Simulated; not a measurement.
# Rh4In2Pr4, PBE: a self-consistent calculation at fixed positions

Program: an electronic-structure code (development build), plane waves with its own PAW datasets. The cell is a known structure type with other elements put in, then strained and with its atoms displaced. It was generated, and needn't be a real material.

## Input

Lengths are in Å, energies in eV and positions fractional. Keys for the starting density, mixing and convergence are left out.

```yaml
crystal:
  lattice:
    - [4.941791, 2.873806, -0.014508]
    - [4.97259, -2.926602, -0.019147]
    - [1.853109, -0.015987, -7.867304]
  atoms:
    - { symbol: Rh, position: [0.262667, 0.000526, 0.025344] }
    - { symbol: Rh, position: [0.982305, 0.727075, 0.507524] }
    - { symbol: Rh, position: [0.751409, 0.96905, 0.010969] }
    - { symbol: Rh, position: [0.999798, 0.278862, 0.497712] }
    - { symbol: In, position: [0.144117, 0.845921, 0.762728] }
    - { symbol: In, position: [0.883645, 0.166846, 0.247574] }
    - { symbol: Pr, position: [0.509405, 0.224345, 0.644426] }
    - { symbol: Pr, position: [0.771709, 0.51408, 0.857443] }
    - { symbol: Pr, position: [0.487173, 0.781901, 0.348731] }
    - { symbol: Pr, position: [0.223862, 0.492991, 0.147923] }
kpoints:
  mp_grid: { grid: [4, 4, 3], shift: [0.5, 0.5, 0.0] }
magnetization:
  spin_polarized: false
scf:
  occupations: { method: fermi_dirac }
  lower_state_search: "off"
hamiltonian:
  pseudopotentials: { kind: paw }
  xc: pbe
basis:
  ecutwfc: 420
```

## Result

- Free energy: -64549.4244 eV per cell, -6454.9424 eV per atom (its zero depends on the PAW datasets)
- Energy extrapolated to zero smearing: -64548.5569 eV per cell
- Valence electrons: 146
- k-points at the start of the run: 24
- Spin: not polarised

Electrons near each atom are the smooth valence density's integral over a sphere (radii in Å: Rh 1.40, In 1.40, Pr 1.40). The spheres may overlap, only waves up to 11 Å⁻¹ are summed, and the values aren't ionic charges.

| Atom | Electrons |
|---|---|
| Rh 1 | 16.38 |
| Rh 2 | 16.26 |
| Rh 3 | 16.28 |
| Rh 4 | 16.33 |
| In 5 | 11.69 |
| In 6 | 11.84 |
| Pr 7 | 10.43 |
| Pr 8 | 10.44 |
| Pr 9 | 10.47 |
| Pr 10 | 10.47 |

Long-wave Fourier components of the smooth valence density, as its integral over the cell times exp(-iG·r), in electrons:

| h k l | d, Å | Re | Im |
|---|---|---|---|
| 0 0 1 | 7.861 | 1.21 | -3.66 |
| 0 1 0 | 4.992 | 19.7 | 2.74 |
| 1 0 0 | 4.948 | 26.0 | 0.25 |
| 1 1 0 | 4.821 | 4.31 | -2.95 |
| 1 1 1 | 4.616 | -4.23 | 0.46 |
| 0 1 1 | 4.468 | 14.8 | 1.03 |
| 1 0 1 | 4.430 | -17.1 | -2.21 |
| 0 1 -1 | 4.000 | 24.2 | 5.93 |
| 1 0 -1 | 3.981 | -14.9 | -0.85 |
| 0 0 2 | 3.930 | 24.2 | -5.56 |
| 1 1 -1 | 3.740 | 7.57 | -0.93 |
| 1 1 2 | 3.467 | 1.00 | 4.06 |
| 0 1 2 | 3.289 | 0.01 | -2.27 |
| 1 0 2 | 3.272 | 2.25 | 3.32 |

This state isn't known to be the ground state.
